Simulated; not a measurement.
# Ta2O6Ag2, PBE: a self-consistent calculation at fixed positions

Program: an electronic-structure code (development build), plane waves with its own PAW datasets. The cell is disordered. It was generated, and needn't be a real material.

## Input

Lengths are in Å, energies in eV and positions fractional. Keys for the starting density, mixing and convergence are left out.

```yaml
crystal:
  lattice:
    - [5.57557, -0.446304, 0.204952]
    - [-0.881939, 4.132829, -0.184979]
    - [-0.504682, -0.37678, 5.36662]
  atoms:
    - { symbol: Ta, position: [0.959638, 0.504964, 0.152214] }
    - { symbol: Ta, position: [0.512047, 0.701219, 0.329236] }
    - { symbol: O, position: [0.468839, 0.207658, 0.524563] }
    - { symbol: O, position: [0.15175, 0.091199, 0.242479] }
    - { symbol: O, position: [0.185583, 0.887048, 0.495292] }
    - { symbol: O, position: [0.998531, 0.409935, 0.698969] }
    - { symbol: O, position: [0.58793, 0.490126, 0.909923] }
    - { symbol: O, position: [0.285997, 0.314539, 0.98887] }
    - { symbol: Ag, position: [0.884151, 0.87245, 0.747287] }
    - { symbol: Ag, position: [0.415465, 0.890089, 0.843047] }
kpoints:
  mp_grid: { grid: [4, 5, 4], shift: [0.5, 0.5, 0.5] }
magnetization:
  spin_polarized: false
scf:
  occupations: { method: fermi_dirac }
  lower_state_search: "off"
hamiltonian:
  pseudopotentials: { kind: paw }
  xc: pbe
basis:
  ecutwfc: 420
```

## Result

- Free energy: -38430.8599 eV per cell, -3843.0860 eV per atom (its zero depends on the PAW datasets)
- Energy extrapolated to zero smearing: -38430.7505 eV per cell
- Valence electrons: 100
- k-points at the start of the run: 40
- Spin: not polarised

Electrons near each atom are the smooth valence density's integral over a sphere (radii in Å: Ta 1.40, O 0.95, Ag 1.40). The spheres may overlap, only waves up to 11 Å⁻¹ are summed, and the values aren't ionic charges.

| Atom | Electrons |
|---|---|
| Ta 1 | 10.77 |
| Ta 2 | 10.82 |
| O 3 | 5.48 |
| O 4 | 5.49 |
| O 5 | 5.56 |
| O 6 | 5.46 |
| O 7 | 5.53 |
| O 8 | 5.53 |
| Ag 9 | 18.21 |
| Ag 10 | 18.22 |

Long-wave Fourier components of the smooth valence density, as its integral over the cell times exp(-iG·r), in electrons:

| h k l | d, Å | Re | Im |
|---|---|---|---|
| 0 0 1 | 5.363 | 7.49 | 16.9 |
| 1 0 0 | 5.344 | -2.59 | -6.85 |
| 0 1 0 | 4.026 | 8.76 | 16.6 |
| 1 0 -1 | 3.949 | 4.56 | -0.66 |
| 1 -1 0 | 3.796 | 2.76 | -4.24 |
| 1 0 1 | 3.640 | -8.35 | -0.89 |
| 0 1 -1 | 3.408 | 2.98 | -16.8 |
| 1 -1 1 | 3.170 | -0.71 | 3.31 |
| 0 1 1 | 3.060 | -15.1 | 13.8 |
| 1 -1 -1 | 3.031 | -2.62 | 3.92 |
| 1 1 0 | 2.840 | -9.34 | -10.5 |
| 0 0 2 | 2.681 | -14.8 | 10.0 |
| 2 0 0 | 2.672 | 18.9 | 16.3 |
| 1 1 -1 | 2.647 | 2.90 | -3.15 |

This state isn't known to be the ground state.
